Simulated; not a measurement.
# Se6Zr2, PBE: a self-consistent calculation at fixed positions

Program: an electronic-structure code (development build), plane waves with its own PAW datasets. The cell is strained, with displaced atoms. It was generated, and needn't be a real material.

## Input

Lengths are in Å, energies in eV and positions fractional. Keys for the starting density, mixing and convergence are left out.

```yaml
crystal:
  lattice:
    - [5.220289, -0.122369, 0.010489]
    - [-0.08478, 3.620135, 0.025074]
    - [-1.16796, 0.090433, 9.73835]
  atoms:
    - { symbol: Se, position: [0.759098, 0.279123, 0.547789] }
    - { symbol: Se, position: [0.24708, 0.781038, 0.433619] }
    - { symbol: Zr, position: [0.281413, 0.260851, 0.660002] }
    - { symbol: Zr, position: [0.725377, 0.697539, 0.348707] }
    - { symbol: Se, position: [0.48443, 0.230884, 0.167544] }
    - { symbol: Se, position: [0.583054, 0.745355, 0.827482] }
    - { symbol: Se, position: [0.923104, 0.194985, 0.185032] }
    - { symbol: Se, position: [0.114794, 0.686741, 0.833516] }
kpoints:
  mp_grid: { grid: [4, 5, 2], shift: [0.5, 0.0, 0.5] }
magnetization:
  spin_polarized: false
scf:
  occupations: { method: fermi_dirac }
  lower_state_search: "off"
hamiltonian:
  pseudopotentials: { kind: paw }
  xc: pbe
basis:
  ecutwfc: 420
```

## Result

- Free energy: -41189.6825 eV per cell, -5148.7103 eV per atom (its zero depends on the PAW datasets)
- Energy extrapolated to zero smearing: -41189.6641 eV per cell
- Valence electrons: 120
- k-points at the start of the run: 20
- Spin: not polarised

Electrons near each atom are the smooth valence density's integral over a sphere (radii in Å: Se 1.40, Zr 1.40). The spheres may overlap, only waves up to 11 Å⁻¹ are summed, and the values aren't ionic charges.

| Atom | Electrons |
|---|---|
| Se 1 | 15.25 |
| Se 2 | 15.14 |
| Zr 3 | 9.97 |
| Zr 4 | 10.21 |
| Se 5 | 15.14 |
| Se 6 | 15.01 |
| Se 7 | 15.16 |
| Se 8 | 15.09 |

Long-wave Fourier components of the smooth valence density, as its integral over the cell times exp(-iG·r), in electrons:

| h k l | d, Å | Re | Im |
|---|---|---|---|
| 0 0 1 | 9.740 | -12.5 | -1.93 |
| 1 0 0 | 5.181 | -5.27 | 2.91 |
| 0 0 2 | 4.870 | -16.7 | 4.20 |
| 1 0 -1 | 4.812 | -12.8 | 0.65 |
| 1 0 1 | 4.368 | 8.86 | -1.51 |
| 1 0 -2 | 3.775 | -5.93 | -1.95 |
| 0 1 0 | 3.617 | -2.20 | -0.51 |
| 0 1 1 | 3.406 | -19.5 | -8.10 |
| 0 1 -1 | 3.376 | 22.1 | 10.3 |
| 1 0 2 | 3.358 | 9.77 | 1.50 |
| 0 0 3 | 3.247 | -42.8 | -0.13 |
| 1 -1 0 | 3.030 | -15.8 | -1.04 |
| 1 -1 -1 | 2.961 | 15.0 | 5.79 |
| 0 1 2 | 2.923 | -57.9 | -5.92 |

This state isn't known to be the ground state.
